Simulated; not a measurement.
# CAsN2H7, r2SCAN: a self-consistent calculation at fixed positions

Program: an electronic-structure code (development build), plane waves with its own PAW datasets. The system is an isolated atom, molecule or cluster in a periodic box.

## Input

Lengths are in Å, energies in eV and positions fractional. Keys for the starting density, mixing and convergence are left out.

```yaml
crystal:
  lattice:
    - [10.765323, 0.0, 0.0]
    - [0.0, 10.412118, 0.0]
    - [0.0, 0.0, 10.712849]
  atoms:
    - { symbol: C, position: [0.573419931, 0.57810495, 0.412243125] }
    - { symbol: As, position: [0.570953506, 0.46297221, 0.553812567] }
    - { symbol: "N", position: [0.401311323, 0.49000575, 0.595799286] }
    - { symbol: "N", position: [0.326005537, 0.442375835, 0.500276661] }
    - { symbol: H, position: [0.537248841, 0.532421242, 0.327602383] }
    - { symbol: H, position: [0.526637621, 0.66293553, 0.431994188] }
    - { symbol: H, position: [0.673994463, 0.599346874, 0.394198265] }
    - { symbol: H, position: [0.548493302, 0.33706447, 0.477361362] }
    - { symbol: H, position: [0.388004574, 0.43847645, 0.672397617] }
    - { symbol: H, position: [0.347031346, 0.484951242, 0.41791313] }
    - { symbol: H, position: [0.347756733, 0.344041107, 0.492651705] }
kpoints:
  mp_grid: { grid: [1, 1, 1], shift: [0.0, 0.0, 0.0] }
magnetization:
  spin_polarized: false
scf:
  occupations: { method: fixed }
  lower_state_search: "off"
hamiltonian:
  pseudopotentials: { kind: paw }
  xc: r2scan
basis:
  ecutwfc: 500
```

## Result

- Free energy: -5996.7981 eV per cell, -545.1635 eV per atom (its zero depends on the PAW datasets)
- Valence electrons: 36
- k-points at the start of the run: 1
- Spin: not polarised

Electrons near each atom are the smooth valence density's integral over a sphere (radii in Å: C 1.06, As 1.40, N 1.02, H 0.66). The spheres may overlap, only waves up to 11 Å⁻¹ are summed, and the values aren't ionic charges.

| Atom | Electrons |
|---|---|
| C 1 | 4.52 |
| As 2 | 14.59 |
| N 3 | 5.44 |
| N 4 | 5.54 |
| H 5 | 0.87 |
| H 6 | 0.94 |
| H 7 | 0.84 |
| H 8 | 0.70 |
| H 9 | 1.02 |
| H 10 | 0.98 |
| H 11 | 0.92 |

Long-wave Fourier components of the smooth valence density, as its integral over the cell times exp(-iG·r), in electrons:

| h k l | d, Å | Re | Im |
|---|---|---|---|
| 1 0 0 | 10.765 | -27.6 | 0.16 |
| 0 0 1 | 10.713 | -31.1 | 4.01 |
| 0 1 0 | 10.412 | -31.9 | -3.93 |
| 1 0 1 | 7.594 | 25.0 | -3.44 |
| 1 0 -1 | 7.594 | 22.3 | 3.35 |
| 1 1 0 | 7.484 | 22.2 | 2.52 |
| 1 -1 0 | 7.484 | 26.7 | -2.56 |
| 0 1 1 | 7.466 | 30.4 | -0.34 |
| 0 1 -1 | 7.466 | 24.5 | 8.28 |
| 1 1 1 | 6.135 | -22.6 | 2.07 |
| 1 1 -1 | 6.135 | -15.5 | -7.29 |
| 1 -1 1 | 6.135 | -21.5 | 5.19 |
| 1 -1 -1 | 6.135 | -24.3 | -0.03 |
| 2 0 0 | 5.383 | 10.3 | -4.76 |

This state isn't known to be the ground state.
